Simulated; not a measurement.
# Cl6Ti2, r2SCAN: a self-consistent calculation at fixed positions

Program: an electronic-structure code (development build), plane waves with its own PAW datasets. The cell is a known structure type with other elements put in, then strained and with its atoms displaced. It was generated, and needn't be a real material.

## Input

Lengths are in Å, energies in eV and positions fractional. Keys for the starting density, mixing and convergence are left out.

```yaml
crystal:
  lattice:
    - [6.263764, -0.180781, -0.074635]
    - [-3.255623, 2.007251, 5.808419]
    - [3.288443, -5.472005, -0.148414]
  atoms:
    - { symbol: Cl, position: [0.806894, 0.29176, 0.097152] }
    - { symbol: Cl, position: [0.072346, 0.218325, 0.398485] }
    - { symbol: Cl, position: [0.444965, 0.176421, 0.702259] }
    - { symbol: Cl, position: [0.304805, 0.775564, 0.885224] }
    - { symbol: Cl, position: [0.857591, 0.760785, 0.598251] }
    - { symbol: Cl, position: [0.560057, 0.758806, 0.308168] }
    - { symbol: Ti, position: [0.326672, 0.024025, 0.32356] }
    - { symbol: Ti, position: [0.683698, 0.964978, 0.603404] }
kpoints:
  mp_grid: { grid: [4, 3, 4], shift: [0.0, 0.5, 0.5] }
magnetization:
  spin_polarized: false
scf:
  occupations: { method: fermi_dirac }
  lower_state_search: "off"
hamiltonian:
  pseudopotentials: { kind: paw }
  xc: r2scan
basis:
  ecutwfc: 500
```

## Result

- Free energy: -11521.8730 eV per cell, -1440.2341 eV per atom (its zero depends on the PAW datasets)
- Energy extrapolated to zero smearing: -11521.7575 eV per cell
- Valence electrons: 66
- k-points at the start of the run: 24
- Spin: not polarised

Electrons near each atom are the smooth valence density's integral over a sphere (radii in Å: Cl 1.28, Ti 1.40). The spheres may overlap, only waves up to 11 Å⁻¹ are summed, and the values aren't ionic charges.

| Atom | Electrons |
|---|---|
| Cl 1 | 6.17 |
| Cl 2 | 6.32 |
| Cl 3 | 6.35 |
| Cl 4 | 6.30 |
| Cl 5 | 6.32 |
| Cl 6 | 6.43 |
| Ti 7 | 10.66 |
| Ti 8 | 11.77 |

Long-wave Fourier components of the smooth valence density, as the integral over the cell of the density times exp(-iG·r), in electrons:

| h k l | d, Å | Re | Im |
|---|---|---|---|
| 0 1 0 | 5.729 | 23.5 | 1.40 |
| 1 -1 1 | 5.342 | -12.5 | -3.92 |
| 0 0 1 | 5.068 | -15.7 | -2.24 |
| 1 0 0 | 5.045 | -10.0 | 2.44 |
| 0 1 -1 | 4.641 | -8.09 | -2.20 |
| 1 0 1 | 4.574 | -4.62 | -6.17 |
| 1 -1 0 | 4.494 | -6.58 | 2.62 |
| 1 -2 1 | 3.466 | -9.26 | -0.64 |
| 1 1 0 | 3.333 | -10.9 | -6.31 |
| 0 1 1 | 3.290 | -15.8 | -1.69 |
| 1 -1 2 | 3.187 | 3.45 | 6.91 |
| 2 -1 1 | 3.127 | 0.39 | 3.00 |
| 1 0 -1 | 3.034 | 7.61 | -2.34 |
| 0 2 -1 | 2.951 | -4.24 | 3.53 |

This state isn't known to be the ground state.
